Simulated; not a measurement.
# Na2Au2O4P, HSE06: a self-consistent calculation at fixed positions

Program: an electronic-structure code (development build), plane waves with its own PAW datasets. The cell is a crystal's, with a point defect. It was generated, and needn't be a real material.

## Input

Lengths are in Å, energies in eV and positions fractional. Keys for the starting density, mixing and convergence are left out.

```yaml
crystal:
  lattice:
    - [4.386328, -0.103723, -0.09175]
    - [2.344571, -6.042888, 0.023804]
    - [0.133894, 0.06966, -5.686072]
  atoms:
    - { symbol: Na, position: [0.320131, 0.369313, 0.782033] }
    - { symbol: Na, position: [0.747511, 0.599273, 0.196068] }
    - { symbol: Au, position: [0.071802, 0.977721, 0.772906] }
    - { symbol: Au, position: [0.01912, 0.976528, 0.264677] }
    - { symbol: O, position: [0.143337, 0.807121, 0.984558] }
    - { symbol: O, position: [0.806261, 0.249952, 0.47962] }
    - { symbol: O, position: [0.844144, 0.244867, 0.037047] }
    - { symbol: O, position: [0.125458, 0.719454, 0.496777] }
    - { symbol: P, position: [0.624782, 0.702433, 0.671657] }
kpoints:
  mp_grid: { grid: [3, 2, 2], shift: [0, 0, 0] }
magnetization:
  spin_polarized: false
scf:
  occupations: { method: gaussian, width: 0.1276 }
hamiltonian:
  pseudopotentials: { kind: paw }
  xc: hse06
total_charge: -2
basis:
  ecutwfc: 420
```

## Result

The hybrid ran on the mesh above. Its free energy and density were then corrected to a 5×3×3 mesh, by adding the change that a PBE run showed between the two meshes.

- Free energy: -32273.1925 eV per cell, -3585.9103 eV per atom (its zero depends on the PAW datasets)
- Valence electrons: 87
- k-points at the start of the run: 8
- Spin: not polarised

Electrons near each atom are the smooth valence density's integral over a sphere (radii in Å: Na 1.40, Au 1.40, O 0.95, P 1.39). The spheres may overlap, only waves up to 11 Å⁻¹ are summed, and the values aren't ionic charges.

| Atom | Electrons |
|---|---|
| Na 1 | 8.27 |
| Na 2 | 8.37 |
| Au 3 | 19.13 |
| Au 4 | 18.49 |
| O 5 | 6.27 |
| O 6 | 5.60 |
| O 7 | 5.65 |
| O 8 | 5.64 |
| P 9 | 4.44 |

Long-wave Fourier components of the smooth valence density, as its integral over the cell times exp(-iG·r), in electrons:

| h k l | d, Å | Re | Im |
|---|---|---|---|
| 0 1 0 | 5.984 | 20.6 | 6.78 |
| 0 0 1 | 5.681 | 3.00 | 2.04 |
| 1 1 0 | 4.180 | 37.1 | -4.82 |
| 0 1 -1 | 4.173 | -3.66 | -1.23 |
| 0 1 1 | 4.069 | 5.86 | -0.95 |
| 1 0 0 | 4.048 | 33.0 | -3.39 |
| 1 1 1 | 3.423 | -5.91 | -5.29 |
| 1 0 1 | 3.378 | 18.3 | -7.30 |
| 1 1 -1 | 3.313 | 7.12 | -2.10 |
| 1 0 -1 | 3.220 | -15.6 | 4.73 |
| 1 2 0 | 3.025 | 29.4 | -2.46 |
| 0 2 0 | 2.992 | 5.92 | 6.95 |
| 1 -1 0 | 2.879 | 18.0 | -13.9 |
| 0 0 2 | 2.840 | -16.6 | 2.78 |

This state isn't known to be the ground state.
